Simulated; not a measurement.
# Ce2Cr2Ge6, PBE: a self-consistent calculation at fixed positions

Program: an electronic-structure code (development build), plane waves with its own PAW datasets. The cell is strained, with displaced atoms. It was generated, and needn't be a real material.

## Input

Lengths are in Å, energies in eV and positions fractional. Keys for the starting density, mixing and convergence are left out.

```yaml
crystal:
  lattice:
    - [5.940532, -0.071596, 0.109821]
    - [-3.03227, 5.282545, -0.09235]
    - [0.102182, -0.040224, 5.702813]
  atoms:
    - { symbol: Ce, position: [0.306052, 0.639925, 0.739336] }
    - { symbol: Ce, position: [0.682412, 0.347037, 0.243485] }
    - { symbol: Cr, position: [0.005819, 1.2e-05, 0.008869] }
    - { symbol: Cr, position: [0.013973, 0.027807, 0.503463] }
    - { symbol: Ge, position: [0.166042, 0.374881, 0.261103] }
    - { symbol: Ge, position: [0.795721, 0.190574, 0.75339] }
    - { symbol: Ge, position: [0.603776, 0.791385, 0.248964] }
    - { symbol: Ge, position: [0.811711, 0.638309, 0.76655] }
    - { symbol: Ge, position: [0.208934, 0.807234, 0.269845] }
    - { symbol: Ge, position: [0.353381, 0.160205, 0.760968] }
kpoints:
  mp_grid: { grid: [4, 4, 3], shift: [0.0, 0.0, 0.5] }
magnetization:
  spin_polarized: false
scf:
  occupations: { method: fermi_dirac }
  lower_state_search: "off"
hamiltonian:
  pseudopotentials: { kind: paw }
  xc: pbe
basis:
  ecutwfc: 420
```

## Result

- Free energy: -45679.6416 eV per cell, -4567.9642 eV per atom (its zero depends on the PAW datasets)
- Energy extrapolated to zero smearing: -45679.4200 eV per cell
- Valence electrons: 136
- k-points at the start of the run: 26
- Spin: not polarised

Electrons near each atom are the smooth valence density's integral over a sphere (radii in Å: Ce 1.40, Cr 1.40, Ge 1.40). The spheres may overlap, only waves up to 11 Å⁻¹ are summed, and the values aren't ionic charges.

| Atom | Electrons |
|---|---|
| Ce 1 | 9.47 |
| Ce 2 | 9.44 |
| Cr 3 | 13.81 |
| Cr 4 | 13.77 |
| Ge 5 | 13.37 |
| Ge 6 | 13.18 |
| Ge 7 | 13.23 |
| Ge 8 | 13.17 |
| Ge 9 | 13.25 |
| Ge 10 | 13.33 |

Long-wave Fourier components of the smooth valence density, as its integral over the cell times exp(-iG·r), in electrons:

| h k l | d, Å | Re | Im |
|---|---|---|---|
| 0 0 1 | 5.700 | -0.17 | -0.39 |
| 0 1 0 | 5.245 | 15.7 | -0.34 |
| 1 -1 0 | 5.219 | 13.8 | 1.91 |
| 1 0 0 | 5.115 | 18.0 | -3.40 |
| 1 -1 1 | 3.925 | 18.0 | -1.67 |
| 0 1 -1 | 3.886 | -13.8 | -2.41 |
| 1 0 1 | 3.854 | -13.9 | 5.06 |
| 0 1 1 | 3.834 | 14.0 | 3.78 |
| 1 -1 -1 | 3.777 | -14.8 | -5.20 |
| 1 0 -1 | 3.761 | 12.6 | 2.78 |
| 1 -2 0 | 3.044 | 12.6 | -3.89 |
| 1 1 0 | 2.982 | 10.4 | -7.93 |
| 2 -1 0 | 2.968 | 13.5 | 1.49 |
| 0 0 2 | 2.850 | -45.7 | 4.82 |

This state isn't known to be the ground state.
